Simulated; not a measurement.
# GaHSnBa, PBE: a self-consistent calculation at fixed positions

Program: an electronic-structure code (development build), plane waves with its own PAW datasets. The cell is strained, with displaced atoms. It was generated, and needn't be a real material.

## Input

Lengths are in Å, energies in eV and positions fractional. Keys for the starting density, mixing and convergence are left out.

```yaml
crystal:
  lattice:
    - [4.527347, -0.003021, 0.142298]
    - [-2.26629, 3.969097, -0.035845]
    - [0.168155, 0.048172, 5.523847]
  atoms:
    - { symbol: Ga, position: [0.671624, 0.299905, 0.523183] }
    - { symbol: H, position: [0.678392, 0.349201, 0.897584] }
    - { symbol: Sn, position: [0.324461, 0.637339, 0.459245] }
    - { symbol: Ba, position: [0.985831, 0.019123, 0.980788] }
kpoints:
  mp_grid: { grid: [5, 5, 3], shift: [0.0, 0.5, 0.5] }
magnetization:
  spin_polarized: false
scf:
  occupations: { method: fermi_dirac }
  lower_state_search: "off"
hamiltonian:
  pseudopotentials: { kind: paw }
  xc: pbe
basis:
  ecutwfc: 420
```

## Result

- Free energy: -15774.3874 eV per cell, -3943.5968 eV per atom (its zero depends on the PAW datasets)
- Energy extrapolated to zero smearing: -15774.3866 eV per cell
- Valence electrons: 38
- k-points at the start of the run: 38
- Spin: not polarised

Electrons near each atom are the smooth valence density's integral over a sphere (radii in Å: Ga 1.40, H 0.66, Sn 1.40, Ba 1.40). The spheres may overlap, only waves up to 11 Å⁻¹ are summed, and the values aren't ionic charges.

| Atom | Electrons |
|---|---|
| Ga 1 | 12.00 |
| H 2 | 0.62 |
| Sn 3 | 12.39 |
| Ba 4 | 7.37 |

Long-wave Fourier components of the smooth valence density, as its integral over the cell times exp(-iG·r), in electrons:

| h k l | d, Å | Re | Im |
|---|---|---|---|
| 0 0 1 | 5.515 | -15.0 | 0.09 |
| 0 1 0 | 3.967 | -5.18 | -3.51 |
| 1 -1 0 | 3.932 | -6.45 | 2.11 |
| 1 0 0 | 3.924 | -4.77 | 1.37 |
| 1 0 1 | 3.296 | 8.30 | 0.92 |
| 1 -1 1 | 3.272 | 16.7 | -0.67 |
| 0 1 1 | 3.248 | 15.3 | 2.73 |
| 0 1 -1 | 3.194 | 8.24 | 0.33 |
| 1 -1 -1 | 3.135 | 9.51 | -0.86 |
| 1 0 -1 | 3.107 | 14.8 | -0.50 |
| 0 0 2 | 2.758 | 17.8 | 2.55 |
| 1 0 2 | 2.326 | -0.10 | 1.89 |
| 1 -1 2 | 2.307 | -9.52 | 0.35 |
| 1 -2 0 | 2.285 | 14.9 | -4.59 |

This state isn't known to be the ground state.
